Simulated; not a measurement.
# Mn4O4, r2SCAN: a self-consistent calculation at fixed positions

Program: an electronic-structure code (development build), plane waves with its own PAW datasets. The cell is a known structure type with other elements put in, at an estimated volume. It was generated, and needn't be a real material.

## Input

Lengths are in Å, energies in eV and positions fractional. Keys for the starting density, mixing and convergence are left out.

```yaml
crystal:
  lattice:
    - [3.235294, 3.235294, 0.0]
    - [0.0, 3.235294, 4.115171]
    - [3.235294, 0.0, 4.115171]
  atoms:
    - { symbol: Mn, position: [0.13075, 0.36925, 0.86925], spin: 4.5 }
    - { symbol: Mn, position: [0.63075, 0.86925, 0.36925], spin: -4.5 }
    - { symbol: Mn, position: [0.36925, 0.63075, 0.13075], spin: 4.5 }
    - { symbol: Mn, position: [0.86925, 0.13075, 0.63075], spin: -4.5 }
    - { symbol: O, position: [0.0, 0.0, 0.0] }
    - { symbol: O, position: [0.5, 0.5, 0.5] }
    - { symbol: O, position: [0.0, 0.5, 0.5] }
    - { symbol: O, position: [0.5, 0.0, 0.0] }
kpoints:
  mp_grid: { grid: [5, 5, 5], shift: [0.0, 0.0, 0.0] }
magnetization:
  spin_polarized: true
scf:
  occupations: { method: fermi_dirac, width: 0.0345 }
hamiltonian:
  pseudopotentials: { kind: paw }
  xc: r2scan
basis:
  ecutwfc: 500
```

## Result

- Free energy: -17888.4049 eV per cell, -2236.0506 eV per atom (its zero depends on the PAW datasets)
- Energy extrapolated to zero smearing: -17888.4002 eV per cell
- Valence electrons: 84
- k-points at the start of the run: 27
- Spin: collinear
- Total spin moment of the cell: about 0.0 μB

Electrons near each atom are the smooth valence density's integral over a sphere (radii in Å: Mn 1.40, O 0.95). The spheres may overlap, only waves up to 11 Å⁻¹ are summed, and the values aren't ionic charges. The spin moments are the program's own, from other spheres that don't overlap.

| Atom | Electrons | Spin moment, μB |
|---|---|---|
| Mn 1 | 15.29 | 3.23 |
| Mn 2 | 15.29 | -3.23 |
| Mn 3 | 15.29 | 3.23 |
| Mn 4 | 15.29 | -3.23 |
| O 5 | 5.92 | 0.00 |
| O 6 | 5.92 | 0.00 |
| O 7 | 5.92 | 0.00 |
| O 8 | 5.92 | 0.00 |

Long-wave Fourier components of the smooth valence density, as its integral over the cell times exp(-iG·r), in electrons:

| h k l | d, Å | Re | Im |
|---|---|---|---|
| 0 1 1 | 4.115 | 24.1 | 0.00 |
| 1 1 2 | 2.543 | 0.00 | -36.9 |
| 1 2 1 | 2.543 | 0.00 | 36.9 |
| 1 -1 0 | 2.543 | 0.00 | 36.9 |
| 1 0 -1 | 2.543 | 0.00 | -36.9 |
| 0 1 -1 | 2.288 | -19.5 | 0.00 |
| 2 1 1 | 2.288 | -19.7 | 0.00 |
| 0 2 2 | 2.058 | -17.8 | 0.00 |
| 0 2 0 | 2.000 | 9.99 | 0.00 |
| 0 0 2 | 2.000 | 9.99 | 0.00 |
| 2 0 0 | 2.000 | 10.1 | 0.00 |
| 2 2 2 | 2.000 | 10.1 | 0.00 |
| 1 2 3 | 1.736 | 0.00 | -3.77 |
| 1 3 2 | 1.736 | 0.00 | 3.77 |

This state isn't known to be the ground state.
